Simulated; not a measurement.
# Ti2Ge2Si2, r2SCAN: a self-consistent calculation at fixed positions

Program: an electronic-structure code (development build), plane waves with its own PAW datasets. The cell is a known structure type with other elements put in, at an estimated volume. It was generated, and needn't be a real material.

## Input

Lengths are in Å, energies in eV and positions fractional. Keys for the starting density, mixing and convergence are left out.

```yaml
crystal:
  lattice:
    - [3.76689, 0.0, 0.0]
    - [0.0, 3.76689, 0.0]
    - [0.0, 0.0, 7.120625]
  atoms:
    - { symbol: Ti, position: [0.75, 0.25, 0.0] }
    - { symbol: Ti, position: [0.25, 0.75, 0.0] }
    - { symbol: Ge, position: [0.25, 0.25, 0.247] }
    - { symbol: Ge, position: [0.75, 0.75, 0.753] }
    - { symbol: Si, position: [0.25, 0.25, 0.656] }
    - { symbol: Si, position: [0.75, 0.75, 0.344] }
kpoints:
  mp_grid: { grid: [5, 5, 3], shift: [0.0, 0.0, 0.5] }
magnetization:
  spin_polarized: false
scf:
  occupations: { method: gaussian, width: 0.0227 }
  lower_state_search: "off"
hamiltonian:
  pseudopotentials: { kind: paw }
  xc: r2scan
basis:
  ecutwfc: 500
```

## Result

- Free energy: -14891.4944 eV per cell, -2481.9157 eV per atom (its zero depends on the PAW datasets)
- Energy extrapolated to zero smearing: -14891.4929 eV per cell
- Valence electrons: 60
- k-points at the start of the run: 12
- Spin: not polarised

Electrons near each atom are the smooth valence density's integral over a sphere (radii in Å: Ti 1.40, Ge 1.40, Si 1.40). The spheres may overlap, only waves up to 11 Å⁻¹ are summed, and the values aren't ionic charges.

| Atom | Electrons |
|---|---|
| Ti 1 | 11.23 |
| Ti 2 | 11.23 |
| Ge 3 | 13.20 |
| Ge 4 | 13.20 |
| Si 5 | 3.00 |
| Si 6 | 3.00 |

Long-wave Fourier components of the smooth valence density, as its integral over the cell times exp(-iG·r), in electrons:

| h k l | d, Å | Re | Im |
|---|---|---|---|
| 0 0 1 | 7.121 | 18.6 | 0.00 |
| 0 0 2 | 3.560 | -5.66 | 0.00 |
| 0 1 1 | 3.330 | -18.3 | 0.00 |
| 0 1 -1 | 3.330 | 18.3 | 0.00 |
| 1 0 1 | 3.330 | -18.3 | 0.00 |
| 1 0 -1 | 3.330 | 18.3 | 0.00 |
| 1 1 0 | 2.664 | -6.30 | 0.00 |
| 1 -1 0 | 2.664 | 6.30 | 0.00 |
| 0 1 2 | 2.587 | -1.76 | 0.00 |
| 0 1 -2 | 2.587 | 1.76 | 0.00 |
| 1 0 2 | 2.587 | -1.76 | 0.00 |
| 1 0 -2 | 2.587 | 1.76 | 0.00 |
| 1 1 1 | 2.495 | 12.5 | 0.00 |
| 1 1 -1 | 2.495 | 12.5 | 0.00 |

This state isn't known to be the ground state.
